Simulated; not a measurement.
# BC2N, HSE06: a self-consistent calculation at fixed positions

Program: an electronic-structure code (development build), plane waves with its own PAW datasets. The cell is strained, with displaced atoms. It was generated, and needn't be a real material.

## Input

Lengths are in Å, energies in eV and positions fractional. Keys for the starting density, mixing and convergence are left out.

```yaml
crystal:
  lattice:
    - [2.617071, -0.001516, -0.008967]
    - [-0.001501, 2.568053, 0.003372]
    - [-0.012723, 0.004833, 3.701795]
  atoms:
    - { symbol: B, position: [0.494283, 0.937783, 0.138729] }
    - { symbol: C, position: [0.98805, 0.989862, 0.855195] }
    - { symbol: C, position: [0.002108, 0.499175, 0.646228] }
    - { symbol: "N", position: [0.509021, 0.484658, 0.341527] }
kpoints:
  mp_grid: { grid: [5, 5, 3], shift: [0, 0, 0] }
magnetization:
  spin_polarized: false
scf:
  occupations: { method: fermi_dirac }
hamiltonian:
  pseudopotentials: { kind: paw }
  xc: hse06
basis:
  ecutwfc: 420
```

## Result

The hybrid ran on the mesh above. Its free energy and density were then corrected to a 7×7×5 mesh, by adding the change that a PBE run showed between the two meshes.

- Free energy: -1041.1853 eV per cell, -260.2963 eV per atom (its zero depends on the PAW datasets)
- Valence electrons: 16
- k-points at the start of the run: 38
- Spin: not polarised

Electrons near each atom are the smooth valence density's integral over a sphere (radii in Å: B 1.15, C 1.06, N 1.02). The spheres may overlap, only waves up to 11 Å⁻¹ are summed, and the values aren't ionic charges.

| Atom | Electrons |
|---|---|
| B 1 | 4.37 |
| C 2 | 4.63 |
| C 3 | 4.25 |
| N 4 | 5.34 |

Long-wave Fourier components of the smooth valence density, as the integral over the cell of the density times exp(-iG·r), in electrons:

| h k l | d, Å | Re | Im |
|---|---|---|---|
| 0 0 1 | 3.702 | -0.72 | -0.18 |
| 1 0 0 | 2.617 | -0.15 | 0.26 |
| 0 1 0 | 2.568 | -1.63 | 0.27 |
| 1 0 -1 | 2.144 | 0.92 | -4.77 |
| 1 0 1 | 2.130 | 0.95 | 4.70 |
| 0 1 1 | 2.113 | 3.32 | 1.95 |
| 0 1 -1 | 2.107 | 3.44 | -1.23 |
| 0 0 2 | 1.851 | -1.37 | 1.35 |
| 1 -1 0 | 1.834 | 1.50 | -0.10 |
| 1 1 0 | 1.832 | 1.51 | 0.05 |
| 1 -1 -1 | 1.648 | 0.08 | 1.18 |
| 1 1 -1 | 1.644 | 0.10 | 1.03 |
| 1 1 1 | 1.640 | -0.17 | -1.06 |
| 1 -1 1 | 1.639 | -0.12 | -0.86 |

This state isn't known to be the ground state.
